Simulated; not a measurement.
# Pt4Au4Pb2, PBEsol with spin-orbit coupling: a self-consistent calculation at fixed positions

Program: an electronic-structure code (development build), plane waves with its own PAW datasets. The cell is a known structure type with other elements put in, at an estimated volume. It was generated, and needn't be a real material.

## Input

Lengths are in Å, energies in eV and positions fractional. Keys for the starting density, mixing and convergence are left out.

```yaml
crystal:
  lattice:
    - [7.402796, 0.0, 0.0]
    - [0.0, 7.402796, 0.0]
    - [0.0, 0.0, 3.523097]
  atoms:
    - { symbol: Pt, position: [0.1733, 0.6733, 0.5] }
    - { symbol: Pt, position: [0.3267, 0.1733, 0.5] }
    - { symbol: Pt, position: [0.8267, 0.3267, 0.5] }
    - { symbol: Pt, position: [0.6733, 0.8267, 0.5] }
    - { symbol: Au, position: [0.62284, 0.12284, 0.0] }
    - { symbol: Au, position: [0.87716, 0.62284, 0.0] }
    - { symbol: Au, position: [0.37716, 0.87716, 0.0] }
    - { symbol: Au, position: [0.12284, 0.37716, 0.0] }
    - { symbol: Pb, position: [0.0, 0.0, 0.0] }
    - { symbol: Pb, position: [0.5, 0.5, 0.0] }
kpoints:
  mp_grid: { grid: [3, 3, 5], shift: [0.0, 0.0, 0.5] }
magnetization:
  noncollinear: true
  spin_orbit: true
scf:
  occupations: { method: fermi_dirac, width: 0.1189 }
hamiltonian:
  pseudopotentials: { kind: paw_fr }
  xc: pbesol
basis:
  ecutwfc: 420
```

## Result

- Free energy: -125429.5317 eV per cell, -12542.9532 eV per atom (its zero depends on the PAW datasets)
- Energy extrapolated to zero smearing: -125429.3765 eV per cell
- Valence electrons: 176
- k-points at the start of the run: 9
- Spin: spinor wavefunctions, with every site's spin moment under 0.01 μB

Electrons near each atom are the smooth valence density's integral over a sphere (radii in Å: Pt 1.40, Au 1.40, Pb 1.40). The spheres may overlap, only waves up to 11 Å⁻¹ are summed, and the values aren't ionic charges.

| Atom | Electrons |
|---|---|
| Pt 1 | 16.81 |
| Pt 2 | 16.81 |
| Pt 3 | 16.81 |
| Pt 4 | 16.81 |
| Au 5 | 17.96 |
| Au 6 | 17.96 |
| Au 7 | 17.96 |
| Au 8 | 17.96 |
| Pb 9 | 11.99 |
| Pb 10 | 11.99 |

Long-wave Fourier components of the smooth valence density, as its integral over the cell times exp(-iG·r), in electrons:

| h k l | d, Å | Re | Im |
|---|---|---|---|
| 1 1 0 | 5.235 | -23.8 | 0.00 |
| 1 -1 0 | 5.235 | -23.8 | 0.00 |
| 0 2 0 | 3.701 | -9.79 | 0.00 |
| 2 0 0 | 3.701 | -9.79 | 0.00 |
| 0 0 1 | 3.523 | 20.7 | 0.00 |
| 1 2 0 | 3.311 | 0.94 | 0.00 |
| 1 -2 0 | 3.311 | -0.94 | 0.00 |
| 2 1 0 | 3.311 | -0.94 | 0.00 |
| 2 -1 0 | 3.311 | 0.94 | 0.00 |
| 1 1 1 | 2.923 | 0.22 | 0.00 |
| 1 1 -1 | 2.923 | 0.22 | 0.00 |
| 1 -1 1 | 2.923 | 0.22 | 0.00 |
| 1 -1 -1 | 2.923 | 0.22 | 0.00 |
| 2 2 0 | 2.617 | 24.9 | 0.00 |

This state isn't known to be the ground state.
